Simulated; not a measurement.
# Rb2MoNaF6, PBE: a self-consistent calculation at fixed positions

Program: an electronic-structure code (development build), plane waves with its own PAW datasets. The cell is strained, with displaced atoms. It was generated, and needn't be a real material.

## Input

Lengths are in Å, energies in eV and positions fractional. Keys for the starting density, mixing and convergence are left out.

```yaml
crystal:
  lattice:
    - [0.012087, 4.368343, 4.348512]
    - [4.311544, 0.026919, 4.333679]
    - [4.313167, 4.355134, 0.025296]
  atoms:
    - { symbol: Rb, position: [0.268012, 0.267054, 0.225896] }
    - { symbol: Rb, position: [0.733876, 0.790175, 0.761263] }
    - { symbol: Mo, position: [0.983796, 0.01144, 0.993889] }
    - { symbol: Na, position: [0.473344, 0.526805, 0.471423] }
    - { symbol: F, position: [0.762474, 0.180443, 0.263463] }
    - { symbol: F, position: [0.260386, 0.729377, 0.231066] }
    - { symbol: F, position: [0.252231, 0.770298, 0.736548] }
    - { symbol: F, position: [0.791556, 0.222531, 0.765063] }
    - { symbol: F, position: [0.252224, 0.210669, 0.789826] }
    - { symbol: F, position: [0.78791, 0.735138, 0.222238] }
kpoints:
  mp_grid: { grid: [4, 4, 4], shift: [0.0, 0.0, 0.0] }
magnetization:
  spin_polarized: false
scf:
  occupations: { method: fermi_dirac }
  lower_state_search: "off"
hamiltonian:
  pseudopotentials: { kind: paw }
  xc: pbe
basis:
  ecutwfc: 420
```

## Result

- Free energy: -17834.7265 eV per cell, -1783.4727 eV per atom (its zero depends on the PAW datasets)
- Energy extrapolated to zero smearing: -17834.5249 eV per cell
- Valence electrons: 83
- k-points at the start of the run: 36
- Spin: not polarised

Electrons near each atom are the smooth valence density's integral over a sphere (radii in Å: Rb 1.40, Mo 1.40, Na 1.40, F 0.96). The spheres may overlap, only waves up to 11 Å⁻¹ are summed, and the values aren't ionic charges.

| Atom | Electrons |
|---|---|
| Rb 1 | 7.46 |
| Rb 2 | 7.48 |
| Mo 3 | 13.19 |
| Na 4 | 8.58 |
| F 5 | 6.76 |
| F 6 | 6.72 |
| F 7 | 6.70 |
| F 8 | 6.79 |
| F 9 | 6.72 |
| F 10 | 6.72 |

Long-wave Fourier components of the smooth valence density, as its integral over the cell times exp(-iG·r), in electrons:

| h k l | d, Å | Re | Im |
|---|---|---|---|
| 1 1 1 | 5.022 | 6.38 | -0.29 |
| 1 0 0 | 5.003 | 4.82 | -0.74 |
| 0 0 1 | 4.983 | 7.64 | -1.03 |
| 0 1 0 | 4.981 | 8.88 | 1.29 |
| 1 0 1 | 4.348 | 18.0 | 2.80 |
| 1 1 0 | 4.328 | 18.3 | 3.12 |
| 0 1 1 | 4.306 | 18.6 | 3.16 |
| 2 1 1 | 3.082 | 12.0 | 6.11 |
| 1 1 2 | 3.064 | 11.6 | 0.63 |
| 1 2 1 | 3.056 | 12.7 | -5.58 |
| 1 -1 0 | 3.055 | 12.1 | 7.34 |
| 0 1 -1 | 3.054 | 11.3 | -7.19 |
| 1 0 -1 | 3.049 | 12.2 | -0.47 |
| 2 1 2 | 2.628 | -2.89 | -0.97 |

This state isn't known to be the ground state.
